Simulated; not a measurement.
# Ru2Si2Ho, r2SCAN: a self-consistent calculation at fixed positions

Program: an electronic-structure code (development build), plane waves with its own PAW datasets. The cell is a known structure type with other elements put in, at an estimated volume. It was generated, and needn't be a real material.

## Input

Lengths are in Å, energies in eV and positions fractional. Keys for the starting density, mixing and convergence are left out.

```yaml
crystal:
  lattice:
    - [0.0, 4.136799, 0.0]
    - [4.136799, 0.0, 0.0]
    - [2.0684, 2.0684, -4.807258]
  atoms:
    - { symbol: Ru, position: [0.75, 0.25, 0.5] }
    - { symbol: Ru, position: [0.25, 0.75, 0.5] }
    - { symbol: Si, position: [0.375, 0.375, 0.25] }
    - { symbol: Si, position: [0.625, 0.625, 0.75] }
    - { symbol: Ho, position: [0.0, 0.0, 0.0] }
kpoints:
  mp_grid: { grid: [5, 5, 4], shift: [0.5, 0.5, 0.5] }
magnetization:
  spin_polarized: false
scf:
  occupations: { method: fermi_dirac }
hamiltonian:
  pseudopotentials: { kind: paw }
  xc: r2scan
basis:
  ecutwfc: 500
```

## Result

- Free energy: -24391.9489 eV per cell, -4878.3898 eV per atom (its zero depends on the PAW datasets)
- Energy extrapolated to zero smearing: -24391.7304 eV per cell
- Valence electrons: 61
- k-points at the start of the run: 50 (the crystal's symmetry wasn't imposed)
- Spin: not polarised

Electrons near each atom are the smooth valence density's integral over a sphere (radii in Å: Ru 1.40, Si 1.40, Ho 1.40). The spheres may overlap, only waves up to 11 Å⁻¹ are summed, and the values aren't ionic charges.

| Atom | Electrons |
|---|---|
| Ru 1 | 15.49 |
| Ru 2 | 15.49 |
| Si 3 | 4.00 |
| Si 4 | 4.00 |
| Ho 5 | 18.87 |

Long-wave Fourier components of the smooth valence density, as its integral over the cell times exp(-iG·r), in electrons:

| h k l | d, Å | Re | Im |
|---|---|---|---|
| 0 0 1 | 4.807 | -8.98 | 0.00 |
| 0 1 1 | 3.800 | 13.0 | 0.00 |
| 1 0 1 | 3.800 | 13.0 | 0.00 |
| 0 1 0 | 3.800 | 13.0 | 0.00 |
| 1 0 0 | 3.800 | 13.0 | 0.00 |
| 1 -1 0 | 2.925 | -3.61 | 0.00 |
| 1 1 1 | 2.925 | -3.61 | 0.00 |
| 0 1 2 | 2.534 | 12.7 | 0.00 |
| 1 0 2 | 2.534 | 12.7 | 0.00 |
| 0 1 -1 | 2.534 | 12.7 | 0.00 |
| 1 0 -1 | 2.534 | 12.7 | 0.00 |
| 1 1 2 | 2.499 | 27.6 | 0.00 |
| 1 -1 1 | 2.499 | 27.6 | 0.00 |
| 1 -1 -1 | 2.499 | 27.6 | 0.00 |

This state isn't known to be the ground state.
